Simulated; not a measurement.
# Bi4S3, RPBE with spin-orbit coupling: a self-consistent calculation at fixed positions

Program: an electronic-structure code (development build), plane waves with its own PAW datasets. The cell is strained, with displaced atoms. It was generated, and needn't be a real material.

## Input

Lengths are in Å, energies in eV and positions fractional. Keys for the starting density, mixing and convergence are left out.

```yaml
crystal:
  lattice:
    - [1.974403, 3.46175, -0.000539]
    - [-2.046564, 3.503412, -0.00222]
    - [0.029345, -2.326734, 12.683639]
  atoms:
    - { symbol: Bi, position: [0.158635, 0.135374, 0.426449] }
    - { symbol: Bi, position: [0.843071, 0.884686, 0.571794] }
    - { symbol: Bi, position: [0.300169, 0.282035, 0.864089] }
    - { symbol: Bi, position: [0.697909, 0.708985, 0.136493] }
    - { symbol: S, position: [0.999955, 0.999095, 0.002296] }
    - { symbol: S, position: [0.428914, 0.43147, 0.274786] }
    - { symbol: S, position: [0.569752, 0.568428, 0.716385] }
kpoints:
  mp_grid: { grid: [5, 5, 2], shift: [0.5, 0.0, 0.5] }
magnetization:
  noncollinear: true
  spin_orbit: true
scf:
  occupations: { method: fermi_dirac }
hamiltonian:
  pseudopotentials: { kind: paw_fr }
  xc: rpbe
basis:
  ecutwfc: 420
```

## Result

- Free energy: -52532.0733 eV per cell, -7504.5819 eV per atom (its zero depends on the PAW datasets)
- Energy extrapolated to zero smearing: -52532.0331 eV per cell
- Valence electrons: 78
- k-points at the start of the run: 25
- Spin: spinor wavefunctions, with every site's spin moment under 0.01 μB

Electrons near each atom are the smooth valence density's integral over a sphere (radii in Å: Bi 1.40, S 1.32). The spheres may overlap, only waves up to 11 Å⁻¹ are summed, and the values aren't ionic charges.

| Atom | Electrons |
|---|---|
| Bi 1 | 12.92 |
| Bi 2 | 12.92 |
| Bi 3 | 12.70 |
| Bi 4 | 12.72 |
| S 5 | 5.29 |
| S 6 | 5.21 |
| S 7 | 5.19 |

Long-wave Fourier components of the smooth valence density, as its integral over the cell times exp(-iG·r), in electrons:

| h k l | d, Å | Re | Im |
|---|---|---|---|
| 0 0 1 | 12.683 | -3.36 | -0.32 |
| 0 0 2 | 6.341 | 7.60 | -0.47 |
| 0 0 3 | 4.228 | -13.7 | 0.18 |
| 0 1 0 | 3.498 | 6.07 | -0.92 |
| 1 1 -1 | 3.468 | 5.82 | -0.72 |
| 0 1 -1 | 3.456 | -14.8 | -0.11 |
| 1 0 0 | 3.437 | 1.66 | -0.12 |
| 1 1 0 | 3.425 | -11.6 | -0.23 |
| 1 0 -1 | 3.395 | -11.7 | -0.14 |
| 0 1 1 | 3.295 | -4.74 | 1.14 |
| 1 1 -2 | 3.271 | -3.51 | 1.84 |
| 1 0 1 | 3.244 | -4.59 | -0.06 |
| 0 1 -2 | 3.191 | -10.8 | -0.46 |
| 0 0 4 | 3.171 | -13.0 | 0.34 |

This state isn't known to be the ground state.
